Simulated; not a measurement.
# Ta2I4O2, LDA with spin-orbit coupling: a self-consistent calculation at fixed positions

Program: an electronic-structure code (development build), plane waves with its own PAW datasets. The cell matches entry 2004011 of the Crystallography Open Database, at 0.972 times its volume per atom.

## Input

Lengths are in Å, energies in eV and positions fractional. Keys for the starting density, mixing and convergence are left out.

```yaml
crystal:
  lattice:
    - [0.0, 3.826629, 0.0]
    - [7.580842, -1.913314, 0.0]
    - [1.956873, 0.0, -7.13354]
  atoms:
    - { symbol: Ta, position: [0.00031, 0.00062, 0.7074] }
    - { symbol: Ta, position: [0.99969, 0.99938, 0.2926] }
    - { symbol: I, position: [0.12782, 0.25564, 0.9322] }
    - { symbol: I, position: [0.87218, 0.74436, 0.0678] }
    - { symbol: I, position: [0.15473, 0.30946, 0.4143] }
    - { symbol: I, position: [0.84527, 0.69054, 0.5857] }
    - { symbol: O, position: [0.4977, 0.9954, 0.707] }
    - { symbol: O, position: [0.5023, 0.0046, 0.293] }
kpoints:
  mp_grid: { grid: [5, 3, 3], shift: [0.0, 0.5, 0.5] }
magnetization:
  noncollinear: true
  spin_orbit: true
scf:
  occupations: { method: fermi_dirac }
hamiltonian:
  pseudopotentials: { kind: paw_fr }
  xc: lda
basis:
  ecutwfc: 420
```

## Result

- Free energy: -49959.8662 eV per cell, -6244.9833 eV per atom (its zero depends on the PAW datasets)
- Energy extrapolated to zero smearing: -49959.8628 eV per cell
- Valence electrons: 106
- k-points at the start of the run: 23
- Spin: spinor wavefunctions, with every site's spin moment under 0.01 μB

Electrons near each atom are the smooth valence density's integral over a sphere (radii in Å: Ta 1.40, I 1.40, O 0.95). The spheres may overlap, only waves up to 11 Å⁻¹ are summed, and the values aren't ionic charges.

| Atom | Electrons |
|---|---|
| Ta 1 | 11.61 |
| Ta 2 | 11.61 |
| I 3 | 15.14 |
| I 4 | 15.14 |
| I 5 | 15.17 |
| I 6 | 15.17 |
| O 7 | 5.77 |
| O 8 | 5.77 |

Long-wave Fourier components of the smooth valence density, as the integral over the cell of the density times exp(-iG·r), in electrons:

| h k l | d, Å | Re | Im |
|---|---|---|---|
| 0 1 0 | 7.311 | 21.8 | 0.00 |
| 0 0 1 | 7.133 | -7.36 | 0.00 |
| 0 1 1 | 5.953 | -2.52 | 0.00 |
| 0 1 -1 | 4.540 | 1.53 | 0.00 |
| 1 0 0 | 3.702 | 35.8 | 0.00 |
| 1 -1 0 | 3.702 | 35.8 | 0.00 |
| 0 2 1 | 3.671 | -6.35 | 0.00 |
| 0 2 0 | 3.655 | -15.1 | 0.00 |
| 0 1 2 | 3.603 | 10.5 | 0.00 |
| 0 0 2 | 3.567 | 4.70 | 0.00 |
| 1 0 1 | 3.380 | -0.76 | 0.00 |
| 1 -1 -1 | 3.380 | -0.76 | 0.00 |
| 1 0 -1 | 3.199 | 4.36 | 0.00 |
| 1 -1 1 | 3.199 | 4.36 | 0.00 |

This state isn't known to be the ground state.
